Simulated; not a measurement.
# O9Sm6, r2SCAN: a self-consistent calculation at fixed positions

Program: an electronic-structure code (development build), plane waves with its own PAW datasets. The cell is strained, with displaced atoms. It was generated, and needn't be a real material.

## Input

Lengths are in Å, energies in eV and positions fractional. Keys for the starting density, mixing and convergence are left out.

```yaml
crystal:
  lattice:
    - [0.048673, 3.60859, 0.044305]
    - [6.817311, -1.709041, -0.010841]
    - [1.466192, -0.085926, -8.653519]
  atoms:
    - { symbol: O, position: [0.146693, 0.275391, 0.723395] }
    - { symbol: O, position: [0.812876, 0.734581, 0.297295] }
    - { symbol: O, position: [0.5329, 0.021985, 0.999773] }
    - { symbol: Sm, position: [0.965283, 0.928045, 0.804164] }
    - { symbol: Sm, position: [0.025954, 0.072833, 0.19516] }
    - { symbol: O, position: [0.804501, 0.652391, 0.976097] }
    - { symbol: O, position: [0.153849, 0.334416, 0.038994] }
    - { symbol: Sm, position: [0.641087, 0.263619, 0.506964] }
    - { symbol: Sm, position: [0.337187, 0.744328, 0.485941] }
    - { symbol: O, position: [0.831348, 0.622859, 0.620805] }
    - { symbol: O, position: [0.162393, 0.410397, 0.361544] }
    - { symbol: Sm, position: [0.720389, 0.368135, 0.855785] }
    - { symbol: Sm, position: [0.299916, 0.620468, 0.136025] }
    - { symbol: O, position: [0.485769, 0.929703, 0.666121] }
    - { symbol: O, position: [0.493286, 0.035765, 0.340494] }
kpoints:
  mp_grid: { grid: [5, 3, 2], shift: [0.0, 0.5, 0.5] }
magnetization:
  spin_polarized: false
scf:
  occupations: { method: gaussian, width: 0.0584 }
  lower_state_search: standard
hamiltonian:
  pseudopotentials: { kind: paw }
  xc: r2scan
basis:
  ecutwfc: 500
```

## Result

- Free energy: -54662.7710 eV per cell, -3644.1847 eV per atom (its zero depends on the PAW datasets)
- Energy extrapolated to zero smearing: -54662.7234 eV per cell
- Valence electrons: 150
- k-points at the start of the run: 15
- Spin: not polarised

Electrons near each atom are the smooth valence density's integral over a sphere (radii in Å: O 0.95, Sm 1.40). The spheres may overlap, only waves up to 11 Å⁻¹ are summed, and the values aren't ionic charges.

| Atom | Electrons |
|---|---|
| O 1 | 5.73 |
| O 2 | 5.70 |
| O 3 | 5.63 |
| Sm 4 | 13.89 |
| Sm 5 | 13.98 |
| O 6 | 5.76 |
| O 7 | 5.80 |
| Sm 8 | 13.74 |
| Sm 9 | 13.95 |
| O 10 | 5.71 |
| O 11 | 5.71 |
| Sm 12 | 13.80 |
| Sm 13 | 13.82 |
| O 14 | 5.81 |
| O 15 | 5.82 |

Long-wave Fourier components of the smooth valence density, as the integral over the cell of the density times exp(-iG·r), in electrons:

| h k l | d, Å | Re | Im |
|---|---|---|---|
| 0 0 1 | 8.654 | -0.18 | -0.84 |
| 0 1 0 | 6.745 | 3.54 | 0.45 |
| 0 1 1 | 5.808 | 4.41 | -2.53 |
| 0 1 -1 | 4.938 | -7.36 | -3.90 |
| 0 0 2 | 4.327 | 0.82 | 1.18 |
| 0 1 2 | 3.952 | -8.65 | 1.73 |
| 1 0 0 | 3.512 | 2.82 | 1.81 |
| 1 -1 0 | 3.458 | -6.69 | 2.74 |
| 0 1 -2 | 3.395 | -21.6 | -0.15 |
| 0 2 0 | 3.373 | -6.65 | 0.95 |
| 0 2 1 | 3.335 | -7.76 | -5.89 |
| 1 -1 -1 | 3.287 | -1.64 | 4.32 |
| 1 0 1 | 3.276 | -3.59 | 2.76 |
| 1 0 -1 | 3.232 | 31.7 | 0.43 |

This state isn't known to be the ground state. Spin polarisation was switched off, and a magnetic state may lie much lower.
